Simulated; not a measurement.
# H2Mg2Hf, PBE with spin-orbit coupling: a self-consistent calculation at fixed positions

Program: an electronic-structure code (development build), plane waves with its own PAW datasets. The cell is a known structure type with other elements put in, then strained and with its atoms displaced. It was generated, and needn't be a real material.

## Input

Lengths are in Å, energies in eV and positions fractional. Keys for the starting density, mixing and convergence are left out.

```yaml
crystal:
  lattice:
    - [2.098512, 3.973837, 0.033728]
    - [-2.051019, 3.946417, 0.03126]
    - [0.002575, 0.039147, 4.49275]
  atoms:
    - { symbol: H, position: [0.323159, 0.329684, 0.06564] }
    - { symbol: H, position: [0.651677, 0.693405, 0.895888] }
    - { symbol: Mg, position: [0.334522, 0.314103, 0.446174] }
    - { symbol: Mg, position: [0.72169, 0.620385, 0.524759] }
    - { symbol: Hf, position: [0.006624, 0.032843, 0.014494] }
kpoints:
  mp_grid: { grid: [5, 5, 4], shift: [0.5, 0.0, 0.0] }
magnetization:
  noncollinear: true
  spin_orbit: true
scf:
  occupations: { method: fermi_dirac }
hamiltonian:
  pseudopotentials: { kind: paw_fr }
  xc: pbe
basis:
  ecutwfc: 420
```

## Result

- Free energy: -19616.4527 eV per cell, -3923.2905 eV per atom (its zero depends on the PAW datasets)
- Energy extrapolated to zero smearing: -19616.4211 eV per cell
- Valence electrons: 48
- k-points at the start of the run: 51
- Spin: spinor wavefunctions, with every site's spin moment under 0.01 μB

Electrons near each atom are the smooth valence density's integral over a sphere (radii in Å: H 0.66, Mg 1.40, Hf 1.40). The spheres may overlap, only waves up to 11 Å⁻¹ are summed, and the values aren't ionic charges.

| Atom | Electrons |
|---|---|
| H 1 | 0.63 |
| H 2 | 0.63 |
| Mg 3 | 9.27 |
| Mg 4 | 9.29 |
| Hf 5 | 23.65 |

Long-wave Fourier components of the smooth valence density, as its integral over the cell times exp(-iG·r), in electrons:

| h k l | d, Å | Re | Im |
|---|---|---|---|
| 0 0 1 | 4.492 | 6.40 | -3.26 |
| 1 1 0 | 3.959 | 9.53 | -5.28 |
| 1 0 0 | 3.695 | 13.4 | 0.08 |
| 0 1 0 | 3.656 | 9.69 | -5.76 |
| 1 1 1 | 2.996 | 26.8 | -4.50 |
| 1 1 -1 | 2.946 | 20.5 | -2.83 |
| 1 0 1 | 2.866 | 16.8 | -2.58 |
| 0 1 1 | 2.845 | 19.4 | -3.51 |
| 1 0 -1 | 2.841 | 24.1 | -1.26 |
| 0 1 -1 | 2.826 | 26.9 | -0.74 |
| 0 0 2 | 2.246 | 24.5 | -0.37 |
| 2 1 0 | 2.240 | 25.9 | -5.56 |
| 1 2 0 | 2.215 | 25.0 | -3.14 |
| 1 -1 0 | 2.075 | 24.0 | -2.02 |

This state isn't known to be the ground state.
